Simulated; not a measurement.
# Ni2O2Cl2, a composed functional: a self-consistent calculation at fixed positions

Program: an electronic-structure code (development build), plane waves with its own PAW datasets. The cell is a known structure type with other elements put in, at an estimated volume. It was generated, and needn't be a real material.

## Input

Lengths are in Å, energies in eV and positions fractional. Keys for the starting density, mixing and convergence are left out.

```yaml
crystal:
  lattice:
    - [3.545468, 0.0, 0.0]
    - [0.0, 3.535674, 0.0]
    - [0.0, 0.0, 7.512082]
  atoms:
    - { symbol: Ni, position: [0.0, 0.5, 0.07], spin: 2.0 }
    - { symbol: Ni, position: [0.5, 0.0, 0.93], spin: 2.0 }
    - { symbol: O, position: [0.0, 0.0, 0.94] }
    - { symbol: O, position: [0.5, 0.5, 0.06] }
    - { symbol: Cl, position: [0.0, 0.0, 0.3] }
    - { symbol: Cl, position: [0.5, 0.5, 0.7] }
kpoints:
  mp_grid: { grid: [5, 5, 3], shift: [0, 0, 0] }
magnetization:
  spin_polarized: true
scf:
  occupations: { method: gaussian, width: 0.2515 }
hamiltonian:
  pseudopotentials: { kind: paw }
  xc: { exchange: pbesol, correlation: pbesol, exx: { coeff: 0.083 } }
basis:
  ecutwfc: 420
```

## Result

- Free energy: -14860.9115 eV per cell, -2476.8186 eV per atom (its zero depends on the PAW datasets)
- Energy extrapolated to zero smearing: -14860.8730 eV per cell
- Valence electrons: 62
- k-points at the start of the run: 18
- Spin: collinear
- Total spin moment of the cell: about 3.8 μB

Electrons near each atom are the smooth valence density's integral over a sphere (radii in Å: Ni 1.38, O 0.95, Cl 1.28). The spheres may overlap, only waves up to 11 Å⁻¹ are summed, and the values aren't ionic charges. The spin moments are the program's own, from other spheres that don't overlap.

| Atom | Electrons | Spin moment, μB |
|---|---|---|
| Ni 1 | 18.53 | 1.16 |
| Ni 2 | 18.53 | 1.16 |
| O 3 | 5.75 | 0.30 |
| O 4 | 5.75 | 0.30 |
| Cl 5 | 6.10 | 0.28 |
| Cl 6 | 6.10 | 0.28 |

Long-wave Fourier components of the smooth valence density, as its integral over the cell times exp(-iG·r), in electrons:

| h k l | d, Å | Re | Im |
|---|---|---|---|
| 0 0 1 | 7.512 | 37.4 | 0.00 |
| 0 0 2 | 3.756 | 18.5 | 0.00 |
| 1 0 1 | 3.206 | 0.00 | -15.5 |
| 1 0 -1 | 3.206 | 0.00 | 15.5 |
| 0 1 1 | 3.199 | 0.00 | 7.88 |
| 0 1 -1 | 3.199 | 0.00 | -7.88 |
| 1 0 2 | 2.578 | 0.00 | -10.8 |
| 1 0 -2 | 2.578 | 0.00 | 10.8 |
| 0 1 2 | 2.575 | 0.00 | 27.6 |
| 0 1 -2 | 2.575 | 0.00 | -27.6 |
| 0 0 3 | 2.504 | 13.4 | 0.00 |
| 1 1 0 | 2.504 | -11.7 | 0.00 |
| 1 -1 0 | 2.504 | -11.7 | 0.00 |
| 1 1 1 | 2.375 | -15.9 | 0.00 |

This state isn't known to be the ground state.
